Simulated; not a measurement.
# N8Ba16H8, r2SCAN: a self-consistent calculation at fixed positions

Program: an electronic-structure code (development build), plane waves with its own PAW datasets. The cell is disordered. It was generated, and needn't be a real material.

## Input

Lengths are in Å, energies in eV and positions fractional. Keys for the starting density, mixing and convergence are left out.

```yaml
crystal:
  lattice:
    - [8.938311, -0.35703, -0.542451]
    - [0.102197, 10.58566, -0.047516]
    - [0.605751, 2.148384, 9.221524]
  atoms:
    - { symbol: "N", position: [0.442675, 0.21309, 0.684682] }
    - { symbol: "N", position: [0.252462, 0.518644, 0.160566] }
    - { symbol: "N", position: [0.773057, 0.21391, 0.454145] }
    - { symbol: "N", position: [0.017122, 0.758087, 0.617242] }
    - { symbol: "N", position: [0.027394, 0.317881, 0.676536] }
    - { symbol: "N", position: [0.485984, 0.565917, 0.318634] }
    - { symbol: "N", position: [0.191687, 0.874718, 0.883907] }
    - { symbol: "N", position: [0.393834, 0.738248, 0.56253] }
    - { symbol: Ba, position: [0.272322, 0.216315, 0.070547] }
    - { symbol: Ba, position: [0.807316, 0.954852, 0.59309] }
    - { symbol: Ba, position: [0.919215, 0.939035, 0.967355] }
    - { symbol: Ba, position: [0.077649, 0.265517, 0.40187] }
    - { symbol: Ba, position: [0.140198, 0.594983, 0.452273] }
    - { symbol: Ba, position: [0.78617, 0.181056, 0.164152] }
    - { symbol: Ba, position: [0.419146, 0.454306, 0.746669] }
    - { symbol: Ba, position: [0.114665, 0.614416, 0.888596] }
    - { symbol: Ba, position: [0.485409, 0.292389, 0.380641] }
    - { symbol: Ba, position: [0.737085, 0.230365, 0.769065] }
    - { symbol: Ba, position: [0.418423, 0.951731, 0.698069] }
    - { symbol: Ba, position: [0.081252, 0.941403, 0.319267] }
    - { symbol: Ba, position: [0.715179, 0.653026, 0.865231] }
    - { symbol: Ba, position: [0.415453, 0.754717, 0.070596] }
    - { symbol: Ba, position: [0.775813, 0.679581, 0.265673] }
    - { symbol: Ba, position: [0.491515, 0.951963, 0.326388] }
    - { symbol: H, position: [0.75911, 0.477638, 0.688399] }
    - { symbol: H, position: [0.661568, 0.466211, 0.452014] }
    - { symbol: H, position: [0.855359, 0.570119, 0.563758] }
    - { symbol: H, position: [0.487746, 0.010006, 0.942077] }
    - { symbol: H, position: [0.008029, 0.148669, 0.775247] }
    - { symbol: H, position: [0.829509, 0.696683, 0.594253] }
    - { symbol: H, position: [0.153951, 0.381815, 0.862804] }
    - { symbol: H, position: [0.292664, 0.271604, 0.59216] }
kpoints:
  mp_grid: { grid: [2, 2, 2], shift: [0.5, 0.0, 0.5] }
magnetization:
  spin_polarized: false
scf:
  occupations: { method: cold, width: 0.0607 }
  lower_state_search: "off"
hamiltonian:
  pseudopotentials: { kind: paw }
  xc: r2scan
basis:
  ecutwfc: 500
```

## Result

- Free energy: -98621.5369 eV per cell, -3081.9230 eV per atom (its zero depends on the PAW datasets)
- Energy extrapolated to zero smearing: -98621.5366 eV per cell
- Valence electrons: 208
- k-points at the start of the run: 4
- Spin: not polarised

Electrons near each atom are the smooth valence density's integral over a sphere (radii in Å: N 1.02, Ba 1.40, H 0.66). The spheres may overlap, only waves up to 11 Å⁻¹ are summed, and the values aren't ionic charges.

| Atom | Electrons |
|---|---|
| N 1 | 4.52 |
| N 2 | 4.38 |
| N 3 | 4.51 |
| N 4 | 4.45 |
| N 5 | 4.34 |
| N 6 | 4.35 |
| N 7 | 4.49 |
| N 8 | 4.39 |
| Ba 9 | 7.36 |
| Ba 10 | 7.43 |
| Ba 11 | 7.44 |
| Ba 12 | 7.40 |
| Ba 13 | 7.35 |
| Ba 14 | 7.41 |
| Ba 15 | 7.37 |
| Ba 16 | 7.39 |
| Ba 17 | 7.41 |
| Ba 18 | 7.39 |
| Ba 19 | 7.41 |
| Ba 20 | 7.45 |
| Ba 21 | 7.38 |
| Ba 22 | 7.42 |
| Ba 23 | 7.38 |
| Ba 24 | 7.43 |
| H 25 | 0.56 |
| H 26 | 0.53 |
| H 27 | 0.53 |
| H 28 | 0.58 |
| H 29 | 0.54 |
| H 30 | 0.52 |
| H 31 | 0.61 |
| H 32 | 0.54 |

Long-wave Fourier components of the smooth valence density, as its integral over the cell times exp(-iG·r), in electrons:

| h k l | d, Å | Re | Im |
|---|---|---|---|
| 0 1 0 | 10.316 | 6.14 | 4.16 |
| 0 0 1 | 9.250 | -13.4 | 3.15 |
| 1 0 0 | 8.958 | -2.82 | -6.85 |
| 0 1 1 | 7.804 | -1.09 | 8.37 |
| 1 -1 0 | 6.866 | -2.13 | 8.36 |
| 1 1 0 | 6.666 | 9.83 | 15.0 |
| 1 0 1 | 6.443 | -1.17 | -2.61 |
| 1 0 -1 | 6.427 | 4.26 | -6.15 |
| 0 1 -1 | 6.231 | 3.06 | 11.9 |
| 1 -1 -1 | 5.945 | 0.75 | 8.21 |
| 1 1 1 | 5.826 | -4.99 | -5.33 |
| 1 -1 1 | 5.163 | 15.1 | -8.64 |
| 0 2 0 | 5.158 | -18.2 | -5.38 |
| 1 1 -1 | 5.069 | 7.76 | -3.45 |

This state isn't known to be the ground state.
